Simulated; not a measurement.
# N2O6H6Ga2, a composed functional: a self-consistent calculation at fixed positions

Program: an electronic-structure code (development build), plane waves with its own PAW datasets. The cell is a known structure type with other elements put in, then strained and with its atoms displaced. It was generated, and needn't be a real material.

## Input

Lengths are in Å, energies in eV and positions fractional. Keys for the starting density, mixing and convergence are left out.

```yaml
crystal:
  lattice:
    - [-5.366298, -0.022238, 0.145897]
    - [-0.022238, -5.276837, -0.030249]
    - [-0.121035, 2.665818, 4.473598]
  atoms:
    - { symbol: "N", position: [0.761465, 0.346024, 0.158757] }
    - { symbol: "N", position: [0.223885, 0.840965, 0.192262] }
    - { symbol: O, position: [0.727917, 0.958091, 0.410066] }
    - { symbol: O, position: [0.271945, 0.475145, 0.433577] }
    - { symbol: O, position: [0.509509, 0.411323, 0.818363] }
    - { symbol: O, position: [0.486901, 0.889853, 0.798829] }
    - { symbol: H, position: [0.728414, 0.556655, 0.271735] }
    - { symbol: H, position: [0.289561, 0.720877, 0.258469] }
    - { symbol: H, position: [0.275326, 0.058048, 0.273024] }
    - { symbol: H, position: [0.719289, 0.23485, 0.264561] }
    - { symbol: Ga, position: [0.76376, 0.162086, 0.808514] }
    - { symbol: Ga, position: [0.254314, 0.662438, 0.803532] }
    - { symbol: H, position: [0.928473, 0.383032, 0.24445] }
    - { symbol: H, position: [0.057309, 0.887746, 0.239346] }
    - { symbol: O, position: [0.996035, 0.377518, 0.789831] }
    - { symbol: O, position: [0.986699, 0.889388, 0.752453] }
kpoints:
  mp_grid: { grid: [4, 4, 4], shift: [0.5, 0.0, 0.5] }
magnetization:
  spin_polarized: false
scf:
  occupations: { method: fermi_dirac, width: 0.0109 }
  lower_state_search: "off"
hamiltonian:
  pseudopotentials: { kind: paw }
  xc: { exchange: r2scan, correlation: pbe }
basis:
  ecutwfc: 500
```

## Result

- Free energy: -11837.5918 eV per cell, -739.8495 eV per atom (its zero depends on the PAW datasets)
- Energy extrapolated to zero smearing: -11837.5879 eV per cell
- Valence electrons: 78
- k-points at the start of the run: 32
- Spin: not polarised

Electrons near each atom are the smooth valence density's integral over a sphere (radii in Å: N 1.02, O 0.95, H 0.66, Ga 1.40). The spheres may overlap, only waves up to 11 Å⁻¹ are summed, and the values aren't ionic charges.

| Atom | Electrons |
|---|---|
| N 1 | 5.97 |
| N 2 | 5.86 |
| O 3 | 5.51 |
| O 4 | 5.61 |
| O 5 | 5.54 |
| O 6 | 5.57 |
| H 7 | 1.06 |
| H 8 | 1.11 |
| H 9 | 0.90 |
| H 10 | 0.95 |
| Ga 11 | 15.36 |
| Ga 12 | 14.74 |
| H 13 | 1.00 |
| H 14 | 1.19 |
| O 15 | 5.63 |
| O 16 | 5.61 |

Long-wave Fourier components of the smooth valence density, as its integral over the cell times exp(-iG·r), in electrons:

| h k l | d, Å | Re | Im |
|---|---|---|---|
| 1 0 0 | 5.359 | 1.07 | 0.54 |
| 0 1 -1 | 4.564 | -1.57 | -1.72 |
| 0 1 0 | 4.515 | -0.43 | 0.92 |
| 0 0 1 | 4.453 | 6.79 | 23.4 |
| 1 0 1 | 3.525 | -0.23 | 1.59 |
| 1 1 0 | 3.517 | 23.5 | 12.0 |
| 1 -1 1 | 3.512 | -22.2 | -14.8 |
| 1 1 -1 | 3.439 | 18.1 | -18.1 |
| 1 -1 0 | 3.393 | -20.3 | 14.8 |
| 1 0 -1 | 3.333 | -0.39 | 1.10 |
| 2 0 0 | 2.680 | -15.8 | 2.54 |
| 0 2 -1 | 2.638 | -15.2 | 3.67 |
| 0 1 -2 | 2.601 | -2.84 | -1.17 |
| 0 1 1 | 2.574 | -0.87 | -2.06 |

This state isn't known to be the ground state.
